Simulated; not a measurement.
# Ta2Te8, a composed functional: a self-consistent calculation at fixed positions

Program: an electronic-structure code (development build), plane waves with its own PAW datasets. The cell matches entry 1534271 of the Crystallography Open Database, at 1.009 times its volume per atom.

## Input

Lengths are in Å, energies in eV and positions fractional. Keys for the starting density, mixing and convergence are left out.

```yaml
crystal:
  lattice:
    - [6.534112, 0.0, 0.0]
    - [0.0, 6.534112, 0.0]
    - [0.0, 0.0, 6.830022]
  atoms:
    - { symbol: Ta, position: [0.0, 0.0, 0.2245] }
    - { symbol: Ta, position: [0.0, 0.0, 0.7245] }
    - { symbol: Te, position: [0.144, 0.328, 0.0] }
    - { symbol: Te, position: [0.672, 0.144, 0.0] }
    - { symbol: Te, position: [0.856, 0.672, 0.0] }
    - { symbol: Te, position: [0.328, 0.856, 0.0] }
    - { symbol: Te, position: [0.856, 0.328, 0.5] }
    - { symbol: Te, position: [0.328, 0.144, 0.5] }
    - { symbol: Te, position: [0.144, 0.672, 0.5] }
    - { symbol: Te, position: [0.672, 0.856, 0.5] }
kpoints:
  mp_grid: { grid: [2, 2, 2], shift: [0, 0, 0] }
magnetization:
  spin_polarized: false
scf:
  occupations: { method: cold, width: 0.0653 }
hamiltonian:
  pseudopotentials: { kind: paw }
  xc:
    exchange: pbe
    correlation: pbe
    exx: { coeff: 0.382, omega: 0.137 }
basis:
  ecutwfc: 420
```

## Result

The hybrid ran on the mesh above. Its free energy and density were then corrected to a 3×3×3 mesh, by adding the change that a PBE run showed between the two meshes.

- Free energy: -75762.7561 eV per cell, -7576.2756 eV per atom (its zero depends on the PAW datasets)
- Valence electrons: 154
- k-points at the start of the run: 6
- Spin: not polarised

Electrons near each atom are the smooth valence density's integral over a sphere (radii in Å: Ta 1.40, Te 1.40). The spheres may overlap, only waves up to 11 Å⁻¹ are summed, and the values aren't ionic charges.

| Atom | Electrons |
|---|---|
| Ta 1 | 11.02 |
| Ta 2 | 11.02 |
| Te 3 | 14.10 |
| Te 4 | 14.10 |
| Te 5 | 14.10 |
| Te 6 | 14.10 |
| Te 7 | 14.10 |
| Te 8 | 14.10 |
| Te 9 | 14.10 |
| Te 10 | 14.10 |

Long-wave Fourier components of the smooth valence density, as its integral over the cell times exp(-iG·r), in electrons:

| h k l | d, Å | Re | Im |
|---|---|---|---|
| 0 1 0 | 6.534 | 30.1 | 0.00 |
| 1 0 0 | 6.534 | 30.1 | 0.00 |
| 1 1 0 | 4.620 | -9.94 | 0.00 |
| 1 -1 0 | 4.620 | -9.94 | 0.00 |
| 0 0 2 | 3.415 | 68.7 | -4.76 |
| 0 2 0 | 3.267 | -17.8 | 0.00 |
| 2 0 0 | 3.267 | -17.8 | 0.00 |
| 0 1 2 | 3.027 | -6.89 | -4.19 |
| 0 1 -2 | 3.027 | -6.89 | 4.19 |
| 1 0 2 | 3.027 | -6.89 | -4.19 |
| 1 0 -2 | 3.027 | -6.89 | 4.19 |
| 1 2 0 | 2.922 | 3.75 | 0.00 |
| 1 -2 0 | 2.922 | 3.75 | 0.00 |
| 2 1 0 | 2.922 | 3.75 | 0.00 |

This state isn't known to be the ground state.
